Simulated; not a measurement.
# Ir2Cs4F12, a composed functional: a self-consistent calculation at fixed positions

Program: an electronic-structure code (development build), plane waves with its own PAW datasets. The cell is strained, with displaced atoms. It was generated, and needn't be a real material.

## Input

Lengths are in Å, energies in eV and positions fractional. Keys for the starting density, mixing and convergence are left out.

```yaml
crystal:
  lattice:
    - [6.140058, -0.001323, -0.027389]
    - [-3.071175, 5.319457, 0.003673]
    - [-0.043952, -0.018569, 9.874457]
  atoms:
    - { symbol: Ir, position: [0.013966, 0.058372, 0.249904] }
    - { symbol: Ir, position: [0.021027, 0.01695, 0.736527] }
    - { symbol: Cs, position: [0.651235, 0.326036, 0.081339] }
    - { symbol: Cs, position: [0.705237, 0.361664, 0.597616] }
    - { symbol: Cs, position: [0.342907, 0.653375, 0.404672] }
    - { symbol: Cs, position: [0.345587, 0.664824, 0.899369] }
    - { symbol: F, position: [0.168938, 0.314705, 0.160837] }
    - { symbol: F, position: [0.139464, 0.296347, 0.632349] }
    - { symbol: F, position: [0.720139, 0.873912, 0.149526] }
    - { symbol: F, position: [0.710811, 0.868774, 0.620406] }
    - { symbol: F, position: [0.146236, 0.851872, 0.126477] }
    - { symbol: F, position: [0.178027, 0.872059, 0.629141] }
    - { symbol: F, position: [0.295303, 0.13705, 0.368718] }
    - { symbol: F, position: [0.339212, 0.152575, 0.851646] }
    - { symbol: F, position: [0.82191, 0.682495, 0.371013] }
    - { symbol: F, position: [0.854547, 0.717252, 0.84763] }
    - { symbol: F, position: [0.838442, 0.145697, 0.362306] }
    - { symbol: F, position: [0.846746, 0.145381, 0.851135] }
kpoints:
  mp_grid: { grid: [4, 4, 2], shift: [0.0, 0.0, 0.5] }
magnetization:
  spin_polarized: false
scf:
  occupations: { method: fermi_dirac, width: 0.1109 }
  lower_state_search: "off"
hamiltonian:
  pseudopotentials: { kind: paw }
  xc: { exchange: { rpw86: 0.73, slater: 0.27 }, correlation: pbe }
basis:
  ecutwfc: 420
```

## Result

- Free energy: -56068.9180 eV per cell, -3114.9399 eV per atom (its zero depends on the PAW datasets)
- Energy extrapolated to zero smearing: -56068.6492 eV per cell
- Valence electrons: 154
- k-points at the start of the run: 16
- Spin: not polarised

Electrons near each atom are the smooth valence density's integral over a sphere (radii in Å: Ir 1.40, Cs 1.40, F 0.96). The spheres may overlap, only waves up to 11 Å⁻¹ are summed, and the values aren't ionic charges.

| Atom | Electrons |
|---|---|
| Ir 1 | 17.39 |
| Ir 2 | 16.59 |
| Cs 3 | 6.68 |
| Cs 4 | 6.69 |
| Cs 5 | 6.69 |
| Cs 6 | 6.67 |
| F 7 | 6.99 |
| F 8 | 6.79 |
| F 9 | 6.75 |
| F 10 | 6.67 |
| F 11 | 6.63 |
| F 12 | 6.70 |
| F 13 | 6.70 |
| F 14 | 6.67 |
| F 15 | 6.63 |
| F 16 | 6.71 |
| F 17 | 6.78 |
| F 18 | 6.69 |

Long-wave Fourier components of the smooth valence density, as its integral over the cell times exp(-iG·r), in electrons:

| h k l | d, Å | Re | Im |
|---|---|---|---|
| 0 0 1 | 9.874 | -4.71 | 0.80 |
| 0 1 0 | 5.319 | 38.3 | -7.13 |
| 1 -1 0 | 5.319 | 37.1 | 3.72 |
| 1 0 0 | 5.317 | 35.5 | -1.06 |
| 0 0 2 | 4.937 | -30.9 | -1.62 |
| 1 0 -1 | 4.700 | -2.84 | -0.88 |
| 1 -1 -1 | 4.694 | -8.14 | -0.35 |
| 0 1 -1 | 4.690 | 2.31 | -1.53 |
| 0 1 1 | 4.675 | -3.74 | 1.75 |
| 1 -1 1 | 4.671 | 3.24 | -3.90 |
| 1 0 1 | 4.662 | -3.13 | -0.69 |
| 1 0 -2 | 3.635 | -24.7 | 8.14 |
| 1 -1 -2 | 3.629 | -30.8 | -4.19 |
| 0 1 -2 | 3.625 | -28.9 | 11.2 |

This state isn't known to be the ground state.
